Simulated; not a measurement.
# Co2F6, PBE +U: a self-consistent calculation at fixed positions

Program: an electronic-structure code (development build), plane waves with its own PAW datasets. The cell is a known structure type with other elements put in, at an estimated volume. It was generated, and needn't be a real material.

## Input

Lengths are in Å, energies in eV and positions fractional. Keys for the starting density, mixing and convergence are left out.

```yaml
crystal:
  lattice:
    - [0.0, 3.78275993, 3.78275993]
    - [3.78275993, 0.0, 3.78275993]
    - [3.78275993, 3.78275993, 0.0]
  symmetry: { detect: false, time_reversal: true }
  atoms:
    - { symbol: Co, position: [0.0, 0.0, 0.0], spin: 4.0 }
    - { symbol: Co, position: [0.5, 0.5, 0.5], spin: -4.0 }
    - { symbol: F, position: [0.75, 0.25, 0.25] }
    - { symbol: F, position: [0.25, 0.75, 0.75] }
    - { symbol: F, position: [0.25, 0.75, 0.25] }
    - { symbol: F, position: [0.75, 0.25, 0.75] }
    - { symbol: F, position: [0.25, 0.25, 0.75] }
    - { symbol: F, position: [0.75, 0.75, 0.25] }
kpoints:
  mp_grid: { grid: [4, 4, 4], shift: [0.0, 0.0, 0.0] }
magnetization:
  spin_polarized: true
scf:
  occupations: { method: fermi_dirac, width: 0.0128 }
hamiltonian:
  pseudopotentials: { kind: paw }
  xc: pbe
  hubbard:
    projectors: all-electron-ortho-atomic
    sites: [{ species: Co, l: d, u_eff: 4.25 }]
basis:
  ecutwfc: 420
```

## Result

- Free energy: -15096.6169 eV per cell, -1887.0771 eV per atom (its zero depends on the PAW datasets)
- Energy extrapolated to zero smearing: -15096.6169 eV per cell
- Valence electrons: 76
- k-points at the start of the run: 36
- Spin: collinear
- Total spin moment of the cell: about 0.0 μB

Electrons near each atom are the smooth valence density's integral over a sphere (radii in Å: Co 1.39, F 0.96). The spheres may overlap, only waves up to 11 Å⁻¹ are summed, and the values aren't ionic charges. The spin moments are the program's own, from other spheres that don't overlap.

| Atom | Electrons | Spin moment, μB |
|---|---|---|
| Co 1 | 17.22 | 3.04 |
| Co 2 | 17.22 | -3.04 |
| F 3 | 6.73 | 0.00 |
| F 4 | 6.73 | 0.00 |
| F 5 | 6.73 | -0.03 |
| F 6 | 6.73 | -0.03 |
| F 7 | 6.73 | 0.03 |
| F 8 | 6.73 | 0.03 |

Long-wave Fourier components of the smooth valence density, as the integral over the cell of the density times exp(-iG·r), in electrons:

| h k l | d, Å | Re | Im |
|---|---|---|---|
| 0 0 1 | 4.368 | -0.02 | 0.00 |
| 0 1 0 | 4.368 | 0.02 | 0.00 |
| 0 1 1 | 3.783 | 38.7 | 0.00 |
| 1 0 1 | 3.783 | 38.8 | 0.00 |
| 1 1 0 | 3.783 | 38.8 | 0.00 |
| 0 1 -1 | 2.675 | 12.7 | 0.00 |
| 1 0 -1 | 2.675 | 12.6 | 0.00 |
| 1 1 2 | 2.675 | 12.8 | 0.00 |
| 1 2 1 | 2.675 | 12.8 | 0.00 |
| 1 -1 0 | 2.675 | 12.6 | 0.00 |
| 2 1 1 | 2.675 | 12.7 | 0.00 |
| 0 1 2 | 2.281 | -0.08 | 0.00 |
| 0 2 1 | 2.281 | 0.08 | 0.00 |
| 1 0 2 | 2.281 | -0.12 | 0.00 |

This state isn't known to be the ground state.
